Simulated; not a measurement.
# P4Cr2, a composed functional: a self-consistent calculation at fixed positions

Program: an electronic-structure code (development build), plane waves with its own PAW datasets. The cell matches entry 2107004 of the Crystallography Open Database, at 0.989 times its volume per atom.

## Input

Lengths are in Å, energies in eV and positions fractional. Keys for the starting density, mixing and convergence are left out.

```yaml
crystal:
  lattice:
    - [0.0, 3.022484, 0.0]
    - [4.090914, -1.511242, 0.0]
    - [-0.612178, 1.511242, -6.156155]
  atoms:
    - { symbol: P, position: [0.6017, 0.8029, 0.5995] }
    - { symbol: P, position: [0.3983, 0.1971, 0.4005] }
    - { symbol: P, position: [0.1437, 0.2586, 0.9712] }
    - { symbol: P, position: [0.8563, 0.7414, 0.0288] }
    - { symbol: Cr, position: [0.8426, 0.3894, 0.7042], spin: 3.0 }
    - { symbol: Cr, position: [0.1574, 0.6106, 0.2958], spin: 3.0 }
kpoints:
  mp_grid: { grid: [6, 5, 3], shift: [0, 0, 0] }
magnetization:
  spin_polarized: true
scf:
  occupations: { method: methfessel_paxton, width: 0.1212 }
hamiltonian:
  pseudopotentials: { kind: paw }
  xc: { preset: r2scan0, exx: 0.231 }
basis:
  ecutwfc: 500
```

## Result

- Free energy: -9798.2151 eV per cell, -1633.0358 eV per atom (its zero depends on the PAW datasets)
- Energy extrapolated to zero smearing: -9798.2152 eV per cell
- Valence electrons: 48
- k-points at the start of the run: 46
- Spin: collinear
- Total spin moment of the cell: about 2.5 μB

Electrons near each atom are the smooth valence density's integral over a sphere (radii in Å: P 1.39, Cr 1.40). The spheres may overlap, only waves up to 11 Å⁻¹ are summed, and the values aren't ionic charges. The spin moments are the program's own, from other spheres that don't overlap.

| Atom | Electrons | Spin moment, μB |
|---|---|---|
| P 1 | 4.88 | -0.24 |
| P 2 | 4.88 | -0.24 |
| P 3 | 5.08 | -0.13 |
| P 4 | 5.08 | -0.13 |
| Cr 5 | 14.15 | 1.70 |
| Cr 6 | 14.15 | 1.70 |

Long-wave Fourier components of the smooth valence density, as its integral over the cell times exp(-iG·r), in electrons:

| h k l | d, Å | Re | Im |
|---|---|---|---|
| 0 0 1 | 6.156 | -5.79 | 0.00 |
| 0 1 0 | 4.071 | -15.6 | 0.00 |
| 0 1 -1 | 3.562 | -8.04 | 0.00 |
| 0 1 1 | 3.251 | 13.7 | 0.00 |
| 0 0 2 | 3.078 | -11.6 | 0.00 |
| 1 0 0 | 2.782 | 9.29 | 0.00 |
| 1 -1 1 | 2.782 | 9.29 | 0.00 |
| 1 0 1 | 2.741 | -13.9 | 0.00 |
| 1 -1 0 | 2.741 | -13.9 | 0.00 |
| 0 1 -2 | 2.581 | 13.9 | 0.00 |
| 1 0 -1 | 2.370 | 12.7 | 0.00 |
| 1 -1 2 | 2.370 | 12.6 | 0.00 |
| 0 1 2 | 2.346 | 6.82 | 0.00 |
| 1 -1 -1 | 2.295 | 1.63 | 0.00 |

This state isn't known to be the ground state.
